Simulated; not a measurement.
# Na2As4In2K4, PBE with spin-orbit coupling: a self-consistent calculation at fixed positions

Program: an electronic-structure code (development build), plane waves with its own PAW datasets. The cell is strained, with displaced atoms. It was generated, and needn't be a real material.

## Input

Lengths are in Å, energies in eV and positions fractional. Keys for the starting density, mixing and convergence are left out.

```yaml
crystal:
  lattice:
    - [-0.066721, 0.297076, 6.902859]
    - [6.747435, 0.035374, -0.066603]
    - [3.447013, 7.300454, -3.149941]
  atoms:
    - { symbol: Na, position: [0.249833, 0.021411, 0.986963] }
    - { symbol: Na, position: [0.742366, 0.044896, 0.986332] }
    - { symbol: As, position: [0.579139, 0.622958, 0.193027] }
    - { symbol: As, position: [0.389249, 0.351552, 0.818257] }
    - { symbol: As, position: [0.925226, 0.819658, 0.809485] }
    - { symbol: As, position: [0.084096, 0.204329, 0.219937] }
    - { symbol: In, position: [0.762372, 0.527732, 0.00856] }
    - { symbol: In, position: [0.227097, 0.452581, 0.987831] }
    - { symbol: K, position: [0.823819, 0.452591, 0.652459] }
    - { symbol: K, position: [0.170257, 0.555895, 0.342826] }
    - { symbol: K, position: [0.699679, 0.06182, 0.368572] }
    - { symbol: K, position: [0.331447, 0.960638, 0.621575] }
kpoints:
  mp_grid: { grid: [3, 3, 3], shift: [0.0, 0.0, 0.0] }
magnetization:
  noncollinear: true
  spin_orbit: true
scf:
  occupations: { method: methfessel_paxton, width: 0.0192 }
hamiltonian:
  pseudopotentials: { kind: paw_fr }
  xc: pbe
basis:
  ecutwfc: 420
```

## Result

- Free energy: -39752.8862 eV per cell, -3312.7405 eV per atom (its zero depends on the PAW datasets)
- Energy extrapolated to zero smearing: -39752.8862 eV per cell
- Valence electrons: 140
- k-points at the start of the run: 14
- Spin: spinor wavefunctions, with every site's spin moment under 0.01 μB

Electrons near each atom are the smooth valence density's integral over a sphere (radii in Å: Na 1.40, As 1.40, In 1.40, K 1.40). The spheres may overlap, only waves up to 11 Å⁻¹ are summed, and the values aren't ionic charges.

| Atom | Electrons |
|---|---|
| Na 1 | 8.46 |
| Na 2 | 8.34 |
| As 3 | 14.00 |
| As 4 | 14.17 |
| As 5 | 14.08 |
| As 6 | 14.16 |
| In 7 | 11.54 |
| In 8 | 11.62 |
| K 9 | 7.86 |
| K 10 | 7.87 |
| K 11 | 7.84 |
| K 12 | 7.84 |

Long-wave Fourier components of the smooth valence density, as the integral over the cell of the density times exp(-iG·r), in electrons:

| h k l | d, Å | Re | Im |
|---|---|---|---|
| 0 0 1 | 7.410 | 38.6 | 0.04 |
| 1 0 0 | 6.463 | 4.56 | -2.15 |
| 0 1 1 | 6.168 | -15.9 | 1.05 |
| 0 1 0 | 6.112 | -14.0 | -7.42 |
| 1 0 -1 | 6.041 | -1.35 | -1.07 |
| 1 -1 -1 | 4.867 | -7.81 | -1.72 |
| 1 1 0 | 4.769 | -9.91 | 0.39 |
| 1 0 1 | 4.192 | 1.87 | -0.22 |
| 1 -1 0 | 4.172 | 25.3 | 0.73 |
| 1 1 1 | 4.144 | -30.0 | -0.56 |
| 0 1 2 | 4.008 | 7.33 | 2.96 |
| 1 -1 -2 | 3.971 | -19.6 | -8.22 |
| 0 1 -1 | 3.963 | -4.60 | -6.89 |
| 1 1 -1 | 3.889 | 22.7 | 5.73 |

This state isn't known to be the ground state.
